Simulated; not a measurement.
# Tb4Ge8Pt4, PBE: a self-consistent calculation at fixed positions

Program: an electronic-structure code (development build), plane waves with its own PAW datasets. The cell is disordered. It was generated, and needn't be a real material.

## Input

Lengths are in Å, energies in eV and positions fractional. Keys for the starting density, mixing and convergence are left out.

```yaml
crystal:
  lattice:
    - [7.459762, 0.439327, 0.134914]
    - [-0.038143, 5.970467, -0.484875]
    - [0.398467, 1.242742, 7.002648]
  atoms:
    - { symbol: Tb, position: [0.419679, 0.231546, 0.965325] }
    - { symbol: Tb, position: [0.694519, 0.719971, 0.980114] }
    - { symbol: Ge, position: [0.985463, 0.96762, 0.788132] }
    - { symbol: Ge, position: [0.330538, 0.125972, 0.362534] }
    - { symbol: Ge, position: [0.027132, 0.370828, 0.115834] }
    - { symbol: Ge, position: [0.675682, 0.066301, 0.674546] }
    - { symbol: Ge, position: [0.801339, 0.264883, 0.920468] }
    - { symbol: Ge, position: [0.467813, 0.359599, 0.561221] }
    - { symbol: Ge, position: [0.620934, 0.691045, 0.600716] }
    - { symbol: Ge, position: [0.903491, 0.84794, 0.500978] }
    - { symbol: Tb, position: [0.088666, 0.411084, 0.652045] }
    - { symbol: Tb, position: [0.108714, 0.884656, 0.151284] }
    - { symbol: Pt, position: [0.76202, 0.462938, 0.343944] }
    - { symbol: Pt, position: [0.324202, 0.701422, 0.828778] }
    - { symbol: Pt, position: [0.441717, 0.72763, 0.32092] }
    - { symbol: Pt, position: [0.734135, 0.059548, 0.245277] }
kpoints:
  mp_grid: { grid: [3, 3, 3], shift: [0.0, 0.5, 0.5] }
magnetization:
  spin_polarized: false
scf:
  occupations: { method: fermi_dirac }
  lower_state_search: "off"
hamiltonian:
  pseudopotentials: { kind: paw }
  xc: pbe
basis:
  ecutwfc: 420
```

## Result

- Free energy: -124210.1987 eV per cell, -7763.1374 eV per atom (its zero depends on the PAW datasets)
- Energy extrapolated to zero smearing: -124208.5929 eV per cell
- Valence electrons: 260
- k-points at the start of the run: 14
- Spin: not polarised

Electrons near each atom are the smooth valence density's integral over a sphere (radii in Å: Tb 1.40, Ge 1.40, Pt 1.40). The spheres may overlap, only waves up to 11 Å⁻¹ are summed, and the values aren't ionic charges.

| Atom | Electrons |
|---|---|
| Tb 1 | 16.95 |
| Tb 2 | 17.02 |
| Ge 3 | 13.27 |
| Ge 4 | 13.01 |
| Ge 5 | 13.01 |
| Ge 6 | 13.39 |
| Ge 7 | 13.38 |
| Ge 8 | 13.33 |
| Ge 9 | 13.47 |
| Ge 10 | 13.31 |
| Tb 11 | 16.91 |
| Tb 12 | 17.01 |
| Pt 13 | 17.13 |
| Pt 14 | 16.90 |
| Pt 15 | 17.04 |
| Pt 16 | 17.07 |

Long-wave Fourier components of the smooth valence density, as its integral over the cell times exp(-iG·r), in electrons:

| h k l | d, Å | Re | Im |
|---|---|---|---|
| 1 0 0 | 7.441 | -9.92 | 25.3 |
| 0 0 1 | 7.069 | 0.33 | -0.08 |
| 0 1 0 | 5.958 | 7.11 | 2.52 |
| 1 0 1 | 5.341 | 15.9 | -6.07 |
| 1 0 -1 | 4.933 | 9.19 | -6.41 |
| 0 1 1 | 4.773 | 10.1 | -15.3 |
| 1 1 0 | 4.752 | 7.83 | 1.20 |
| 1 -1 0 | 4.556 | 10.5 | 11.2 |
| 0 1 -1 | 4.366 | 7.46 | 3.13 |
| 1 1 1 | 4.189 | -14.2 | -4.44 |
| 1 -1 -1 | 3.865 | 8.62 | -8.72 |
| 1 -1 1 | 3.795 | -35.4 | 8.24 |
| 1 1 -1 | 3.737 | 31.4 | -9.68 |
| 2 0 0 | 3.720 | -3.71 | 4.81 |

This state isn't known to be the ground state.
